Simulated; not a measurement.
# Al4O8, r2SCAN: a self-consistent calculation at fixed positions

Program: an electronic-structure code (development build), plane waves with its own PAW datasets. The cell is strained, with displaced atoms. It was generated, and needn't be a real material.

## Input

Lengths are in Å, energies in eV and positions fractional. Keys for the starting density, mixing and convergence are left out.

```yaml
crystal:
  lattice:
    - [4.273182, 0.060902, 0.004674]
    - [0.130072, 9.384374, -0.065304]
    - [0.003003, -0.019646, 2.747947]
  atoms:
    - { symbol: Al, position: [0.966689, 0.147853, 0.237944] }
    - { symbol: Al, position: [0.076341, 0.859365, 0.729887] }
    - { symbol: Al, position: [0.432128, 0.356232, 0.7474] }
    - { symbol: Al, position: [0.573651, 0.652854, 0.244651] }
    - { symbol: O, position: [0.320413, 0.79367, 0.200927] }
    - { symbol: O, position: [0.693461, 0.202565, 0.690028] }
    - { symbol: O, position: [0.777691, 0.701862, 0.747029] }
    - { symbol: O, position: [0.194022, 0.311501, 0.196723] }
    - { symbol: O, position: [0.796587, 0.945607, 0.229596] }
    - { symbol: O, position: [0.215239, 0.056542, 0.709891] }
    - { symbol: O, position: [0.313708, 0.562548, 0.709186] }
    - { symbol: O, position: [0.680628, 0.435463, 0.249958] }
kpoints:
  mp_grid: { grid: [4, 2, 7], shift: [0.5, 0.0, 0.5] }
magnetization:
  spin_polarized: false
scf:
  occupations: { method: fermi_dirac }
  lower_state_search: "off"
hamiltonian:
  pseudopotentials: { kind: paw }
  xc: r2scan
basis:
  ecutwfc: 500
```

## Result

- Free energy: -6715.1873 eV per cell, -559.5989 eV per atom (its zero depends on the PAW datasets)
- Energy extrapolated to zero smearing: -6715.0755 eV per cell
- Valence electrons: 60
- k-points at the start of the run: 28
- Spin: not polarised

Electrons near each atom are the smooth valence density's integral over a sphere (radii in Å: Al 1.40, O 0.95). The spheres may overlap, only waves up to 11 Å⁻¹ are summed, and the values aren't ionic charges.

| Atom | Electrons |
|---|---|
| Al 1 | 3.96 |
| Al 2 | 3.78 |
| Al 3 | 4.71 |
| Al 4 | 5.15 |
| O 5 | 5.92 |
| O 6 | 5.82 |
| O 7 | 5.92 |
| O 8 | 5.91 |
| O 9 | 5.60 |
| O 10 | 5.67 |
| O 11 | 5.60 |
| O 12 | 5.62 |

Long-wave Fourier components of the smooth valence density, as its integral over the cell times exp(-iG·r), in electrons:

| h k l | d, Å | Re | Im |
|---|---|---|---|
| 0 1 0 | 9.381 | -0.32 | 0.08 |
| 0 2 0 | 4.690 | -3.15 | 0.53 |
| 1 0 0 | 4.272 | -2.92 | -0.02 |
| 1 1 0 | 3.930 | 6.12 | -0.81 |
| 1 -1 0 | 3.847 | 6.37 | 1.46 |
| 1 2 0 | 3.204 | 0.04 | -0.29 |
| 0 3 0 | 3.127 | 2.28 | -1.48 |
| 1 -2 0 | 3.115 | 1.07 | -1.29 |
| 0 0 1 | 2.748 | -0.53 | -0.11 |
| 0 1 -1 | 2.647 | 0.34 | 1.17 |
| 0 1 1 | 2.627 | -0.58 | 1.70 |
| 1 3 0 | 2.558 | 4.73 | 0.57 |
| 1 -3 0 | 2.490 | 6.27 | -1.16 |
| 0 2 -1 | 2.386 | -19.6 | 4.31 |

This state isn't known to be the ground state.
